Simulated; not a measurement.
# Er2Ge2Ti2, BLYP: a self-consistent calculation at fixed positions

Program: an electronic-structure code (development build), plane waves with its own PAW datasets. The cell is strained, with displaced atoms. It was generated, and needn't be a real material.

## Input

Lengths are in Å, energies in eV and positions fractional. Keys for the starting density, mixing and convergence are left out.

```yaml
crystal:
  lattice:
    - [3.982958, -0.081503, -0.028638]
    - [-0.081503, 4.084271, 0.032914]
    - [-0.053841, 0.06188, 7.435376]
  atoms:
    - { symbol: Er, position: [0.15755, 0.243614, 0.666267], spin: 3.0 }
    - { symbol: Er, position: [0.781423, 0.75145, 0.388041], spin: 3.0 }
    - { symbol: Ge, position: [0.305798, 0.299369, 0.288079] }
    - { symbol: Ge, position: [0.818344, 0.835637, 0.814845] }
    - { symbol: Ti, position: [0.724125, 0.292333, 0.956345], spin: 1.0 }
    - { symbol: Ti, position: [0.279823, 0.77569, 0.006286], spin: 1.0 }
kpoints:
  mp_grid: { grid: [5, 5, 3], shift: [0.0, 0.0, 0.0] }
magnetization:
  spin_polarized: true
scf:
  occupations: { method: fermi_dirac, width: 0.0315 }
hamiltonian:
  pseudopotentials: { kind: paw }
  xc: blyp
basis:
  ecutwfc: 420
```

## Result

- Free energy: -37841.4613 eV per cell, -6306.9102 eV per atom (its zero depends on the PAW datasets)
- Energy extrapolated to zero smearing: -37841.4388 eV per cell
- Valence electrons: 96
- k-points at the start of the run: 38
- Spin: collinear
- Total spin moment of the cell: about 5.1 μB

Electrons near each atom are the smooth valence density's integral over a sphere (radii in Å: Er 1.40, Ge 1.40, Ti 1.40). The spheres may overlap, only waves up to 11 Å⁻¹ are summed, and the values aren't ionic charges. The spin moments are the program's own, from other spheres that don't overlap.

| Atom | Electrons | Spin moment, μB |
|---|---|---|
| Er 1 | 20.24 | 2.53 |
| Er 2 | 20.02 | 2.55 |
| Ge 3 | 13.12 | 0.00 |
| Ge 4 | 13.85 | 0.00 |
| Ti 5 | 11.27 | -0.02 |
| Ti 6 | 11.06 | 0.01 |

Long-wave Fourier components of the smooth valence density, as its integral over the cell times exp(-iG·r), in electrons:

| h k l | d, Å | Re | Im |
|---|---|---|---|
| 0 0 1 | 7.434 | -2.01 | 6.25 |
| 0 1 0 | 4.081 | 2.29 | -0.98 |
| 1 0 0 | 3.980 | 10.3 | 2.13 |
| 0 0 2 | 3.717 | -6.92 | 18.9 |
| 0 1 1 | 3.602 | 10.3 | 10.5 |
| 0 1 -1 | 3.554 | -6.70 | -5.69 |
| 1 0 -1 | 3.530 | -7.51 | -12.2 |
| 1 0 1 | 3.489 | -6.45 | 13.6 |
| 1 -1 0 | 2.909 | 31.7 | 2.58 |
| 1 1 0 | 2.794 | -24.0 | 5.24 |
| 0 1 2 | 2.770 | -24.6 | 13.2 |
| 1 0 -2 | 2.736 | 23.8 | 11.8 |
| 1 -1 -1 | 2.729 | -19.0 | -3.17 |
| 0 1 -2 | 2.727 | 21.4 | 11.6 |

This state isn't known to be the ground state. An open f shell has many self-consistent states, and a run often ends in a higher one.
